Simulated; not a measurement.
# RhTe, revPBE: a self-consistent calculation at fixed positions

Program: an electronic-structure code (development build), plane waves with its own PAW datasets. The cell is a known structure type with other elements put in, at an estimated volume. It was generated, and needn't be a real material.

## Input

Lengths are in Å, energies in eV and positions fractional. Keys for the starting density, mixing and convergence are left out.

```yaml
crystal:
  lattice:
    - [3.66758326, 0.0, 0.0]
    - [0.0, 3.66758326, 0.0]
    - [0.0, 0.0, 3.66758326]
  atoms:
    - { symbol: Rh, position: [0.5, 0.5, 0.5] }
    - { symbol: Te, position: [0.0, 0.0, 0.0] }
kpoints:
  mp_grid: { grid: [5, 5, 5], shift: [0.5, 0.5, 0.5] }
magnetization:
  spin_polarized: false
scf:
  occupations: { method: cold, width: 0.0823 }
  lower_state_search: "off"
hamiltonian:
  pseudopotentials: { kind: paw }
  xc: revpbe
basis:
  ecutwfc: 420
```

## Result

- Free energy: -13393.6527 eV per cell, -6696.8263 eV per atom (its zero depends on the PAW datasets)
- Energy extrapolated to zero smearing: -13393.6562 eV per cell
- Valence electrons: 33
- k-points at the start of the run: 10
- Spin: not polarised

Electrons near each atom are the smooth valence density's integral over a sphere (radii in Å: Rh 1.40, Te 1.40). The spheres may overlap, only waves up to 11 Å⁻¹ are summed, and the values aren't ionic charges.

| Atom | Electrons |
|---|---|
| Rh 1 | 15.80 |
| Te 2 | 13.83 |

Long-wave Fourier components of the smooth valence density, as its integral over the cell times exp(-iG·r), in electrons:

| h k l | d, Å | Re | Im |
|---|---|---|---|
| 0 0 1 | 3.668 | -1.51 | 0.00 |
| 0 1 0 | 3.668 | -1.51 | 0.00 |
| 1 0 0 | 3.668 | -1.51 | 0.00 |
| 0 1 1 | 2.593 | 17.4 | 0.00 |
| 0 1 -1 | 2.593 | 17.4 | 0.00 |
| 1 0 1 | 2.593 | 17.4 | 0.00 |
| 1 0 -1 | 2.593 | 17.4 | 0.00 |
| 1 1 0 | 2.593 | 17.4 | 0.00 |
| 1 -1 0 | 2.593 | 17.4 | 0.00 |
| 1 1 1 | 2.118 | -0.84 | 0.00 |
| 1 1 -1 | 2.118 | -0.84 | 0.00 |
| 1 -1 1 | 2.118 | -0.84 | 0.00 |
| 1 -1 -1 | 2.118 | -0.84 | 0.00 |
| 0 0 2 | 1.834 | 11.2 | 0.00 |

This state isn't known to be the ground state.
